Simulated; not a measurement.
# Pr3InN, a composed functional: a self-consistent calculation at fixed positions

Program: an electronic-structure code (development build), plane waves with its own PAW datasets. The cell matches entry 1533890 of the Crystallography Open Database, at 0.996 times its volume per atom.

## Input

Lengths are in Å, energies in eV and positions fractional. Keys for the starting density, mixing and convergence are left out.

```yaml
crystal:
  lattice:
    - [5.00324756, 0.0, 0.0]
    - [0.0, 5.00324756, 0.0]
    - [0.0, 0.0, 5.00324756]
  atoms:
    - { symbol: Pr, position: [0.5, 0.5, 0.0] }
    - { symbol: Pr, position: [0.0, 0.5, 0.5] }
    - { symbol: Pr, position: [0.5, 0.0, 0.5] }
    - { symbol: In, position: [0.0, 0.0, 0.0] }
    - { symbol: "N", position: [0.5, 0.5, 0.5] }
kpoints:
  mp_grid: { grid: [4, 4, 4], shift: [0.5, 0.5, 0.5] }
magnetization:
  spin_polarized: false
scf:
  occupations: { method: fermi_dirac }
  lower_state_search: "off"
hamiltonian:
  pseudopotentials: { kind: paw }
  xc: { exchange: { pbe: 0.43, rpw86: 0.57 }, correlation: lda }
basis:
  ecutwfc: 420
```

## Result

- Free energy: -27182.8319 eV per cell, -5436.5664 eV per atom (its zero depends on the PAW datasets)
- Energy extrapolated to zero smearing: -27182.3359 eV per cell
- Valence electrons: 57
- k-points at the start of the run: 4
- Spin: not polarised

Electrons near each atom are the smooth valence density's integral over a sphere (radii in Å: Pr 1.40, In 1.40, N 1.02). The spheres may overlap, only waves up to 11 Å⁻¹ are summed, and the values aren't ionic charges.

| Atom | Electrons |
|---|---|
| Pr 1 | 10.52 |
| Pr 2 | 10.52 |
| Pr 3 | 10.52 |
| In 4 | 11.57 |
| N 5 | 4.88 |

Long-wave Fourier components of the smooth valence density, as its integral over the cell times exp(-iG·r), in electrons:

| h k l | d, Å | Re | Im |
|---|---|---|---|
| 0 0 1 | 5.003 | -3.19 | 0.00 |
| 0 1 0 | 5.003 | -3.19 | 0.00 |
| 1 0 0 | 5.003 | -3.19 | 0.00 |
| 0 1 1 | 3.538 | 5.75 | 0.00 |
| 0 1 -1 | 3.538 | 5.75 | 0.00 |
| 1 0 1 | 3.538 | 5.75 | 0.00 |
| 1 0 -1 | 3.538 | 5.75 | 0.00 |
| 1 1 0 | 3.538 | 5.75 | 0.00 |
| 1 -1 0 | 3.538 | 5.75 | 0.00 |
| 1 1 1 | 2.889 | 19.8 | 0.00 |
| 1 1 -1 | 2.889 | 19.8 | 0.00 |
| 1 -1 1 | 2.889 | 19.8 | 0.00 |
| 1 -1 -1 | 2.889 | 19.8 | 0.00 |
| 0 0 2 | 2.502 | 21.8 | 0.00 |

This state isn't known to be the ground state.
